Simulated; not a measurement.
# Li2GeTeP6, PBE: a self-consistent calculation at fixed positions

Program: an electronic-structure code (development build), plane waves with its own PAW datasets. The cell is a known structure type with other elements put in, then strained and with its atoms displaced. It was generated, and needn't be a real material.

## Input

Lengths are in Å, energies in eV and positions fractional. Keys for the starting density, mixing and convergence are left out.

```yaml
crystal:
  lattice:
    - [3.02072, 4.955085, -0.078475]
    - [-2.786981, 4.820136, -0.169322]
    - [0.008976, -3.39524, 5.496475]
  atoms:
    - { symbol: Li, position: [0.298308, 0.295764, 0.900974] }
    - { symbol: Li, position: [0.033157, 0.022488, 0.089804] }
    - { symbol: Ge, position: [0.506651, 0.500419, 0.522815] }
    - { symbol: Te, position: [0.824885, 0.828445, 0.484034] }
    - { symbol: P, position: [0.875499, 0.620402, 0.72909] }
    - { symbol: P, position: [0.241044, 0.871081, 0.722964] }
    - { symbol: P, position: [0.620843, 0.236698, 0.727755] }
    - { symbol: P, position: [0.104167, 0.454182, 0.269977] }
    - { symbol: P, position: [0.721307, 0.099288, 0.279108] }
    - { symbol: P, position: [0.45062, 0.711423, 0.271384] }
kpoints:
  mp_grid: { grid: [4, 4, 4], shift: [0.5, 0.5, 0.5] }
magnetization:
  spin_polarized: false
scf:
  occupations: { method: gaussian, width: 0.0212 }
  lower_state_search: "off"
hamiltonian:
  pseudopotentials: { kind: paw }
  xc: pbe
basis:
  ecutwfc: 420
```

## Result

- Free energy: -16204.2309 eV per cell, -1620.4231 eV per atom (its zero depends on the PAW datasets)
- Energy extrapolated to zero smearing: -16204.2302 eV per cell
- Valence electrons: 66
- k-points at the start of the run: 32
- Spin: not polarised

Electrons near each atom are the smooth valence density's integral over a sphere (radii in Å: Li 1.40, Ge 1.40, Te 1.40, P 1.39). The spheres may overlap, only waves up to 11 Å⁻¹ are summed, and the values aren't ionic charges.

| Atom | Electrons |
|---|---|
| Li 1 | 3.23 |
| Li 2 | 3.23 |
| Ge 3 | 14.46 |
| Te 4 | 15.55 |
| P 5 | 4.91 |
| P 6 | 4.95 |
| P 7 | 5.01 |
| P 8 | 4.88 |
| P 9 | 4.94 |
| P 10 | 4.86 |

Long-wave Fourier components of the smooth valence density, as its integral over the cell times exp(-iG·r), in electrons:

| h k l | d, Å | Re | Im |
|---|---|---|---|
| 0 0 1 | 5.406 | -24.2 | 0.57 |
| 1 0 0 | 4.864 | -5.48 | 10.5 |
| 1 1 -1 | 4.740 | -5.46 | -10.8 |
| 0 1 0 | 4.608 | -5.23 | 9.93 |
| 1 0 -1 | 4.310 | 6.41 | -10.8 |
| 0 1 -1 | 4.287 | 5.69 | -10.1 |
| 1 1 0 | 4.088 | 5.96 | 10.9 |
| 1 1 -2 | 3.201 | 7.40 | 13.9 |
| 1 0 1 | 3.176 | 7.74 | -13.6 |
| 0 1 1 | 3.040 | 7.47 | -12.4 |
| 1 -1 0 | 2.900 | 17.5 | -0.15 |
| 2 1 -1 | 2.897 | 17.7 | 1.07 |
| 1 2 -1 | 2.780 | 17.0 | 1.24 |
| 0 1 -2 | 2.772 | -3.86 | 4.91 |

This state isn't known to be the ground state.
